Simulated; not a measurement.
# F6ITl2Rh, LDA: a self-consistent calculation at fixed positions

Program: an electronic-structure code (development build), plane waves with its own PAW datasets. The cell is a known structure type with other elements put in, then strained and with its atoms displaced. It was generated, and needn't be a real material.

## Input

Lengths are in Å, energies in eV and positions fractional. Keys for the starting density, mixing and convergence are left out.

```yaml
crystal:
  lattice:
    - [0.04411, 4.458296, 4.427616]
    - [4.454517, 0.02663, 4.445096]
    - [4.482855, 4.504114, -0.001708]
  atoms:
    - { symbol: F, position: [0.746669, 0.205763, 0.286776] }
    - { symbol: F, position: [0.236401, 0.788952, 0.231662] }
    - { symbol: F, position: [0.203189, 0.801373, 0.75945] }
    - { symbol: F, position: [0.783654, 0.247116, 0.742336] }
    - { symbol: F, position: [0.24965, 0.215207, 0.747306] }
    - { symbol: F, position: [0.778801, 0.769218, 0.226698] }
    - { symbol: I, position: [0.497415, 0.483404, 0.514207] }
    - { symbol: Tl, position: [0.26184, 0.241667, 0.263259] }
    - { symbol: Tl, position: [0.757641, 0.732545, 0.759351] }
    - { symbol: Rh, position: [0.992937, 0.008712, 0.041024] }
kpoints:
  mp_grid: { grid: [4, 4, 4], shift: [0.0, 0.0, 0.5] }
magnetization:
  spin_polarized: false
scf:
  occupations: { method: fermi_dirac, width: 0.0827 }
  lower_state_search: "off"
hamiltonian:
  pseudopotentials: { kind: paw }
  xc: lda
basis:
  ecutwfc: 420
```

## Result

- Free energy: -40684.6707 eV per cell, -4068.4671 eV per atom (its zero depends on the PAW datasets)
- Energy extrapolated to zero smearing: -40684.6027 eV per cell
- Valence electrons: 102
- k-points at the start of the run: 32
- Spin: not polarised

Electrons near each atom are the smooth valence density's integral over a sphere (radii in Å: F 0.96, I 1.40, Tl 1.40, Rh 1.40). The spheres may overlap, only waves up to 11 Å⁻¹ are summed, and the values aren't ionic charges.

| Atom | Electrons |
|---|---|
| F 1 | 6.67 |
| F 2 | 6.66 |
| F 3 | 6.59 |
| F 4 | 6.60 |
| F 5 | 6.63 |
| F 6 | 6.62 |
| I 7 | 14.90 |
| Tl 8 | 11.07 |
| Tl 9 | 11.07 |
| Rh 10 | 16.29 |

Long-wave Fourier components of the smooth valence density, as its integral over the cell times exp(-iG·r), in electrons:

| h k l | d, Å | Re | Im |
|---|---|---|---|
| 0 0 1 | 5.168 | -0.07 | -2.02 |
| 1 1 1 | 5.165 | 5.17 | -4.07 |
| 0 1 0 | 5.125 | 7.55 | -2.34 |
| 1 0 0 | 5.098 | 4.96 | 0.43 |
| 1 0 1 | 4.467 | 19.9 | -1.44 |
| 0 1 1 | 4.446 | 19.7 | -0.82 |
| 1 1 0 | 4.437 | 20.0 | 0.98 |
| 1 1 2 | 3.177 | 23.2 | -4.68 |
| 0 1 -1 | 3.155 | 23.9 | 10.1 |
| 1 2 1 | 3.146 | 25.3 | -4.56 |
| 2 1 1 | 3.141 | 24.9 | 0.33 |
| 1 0 -1 | 3.135 | 24.6 | 1.44 |
| 1 -1 0 | 3.126 | 25.8 | -5.71 |
| 1 0 2 | 2.705 | -4.80 | -2.81 |

This state isn't known to be the ground state.
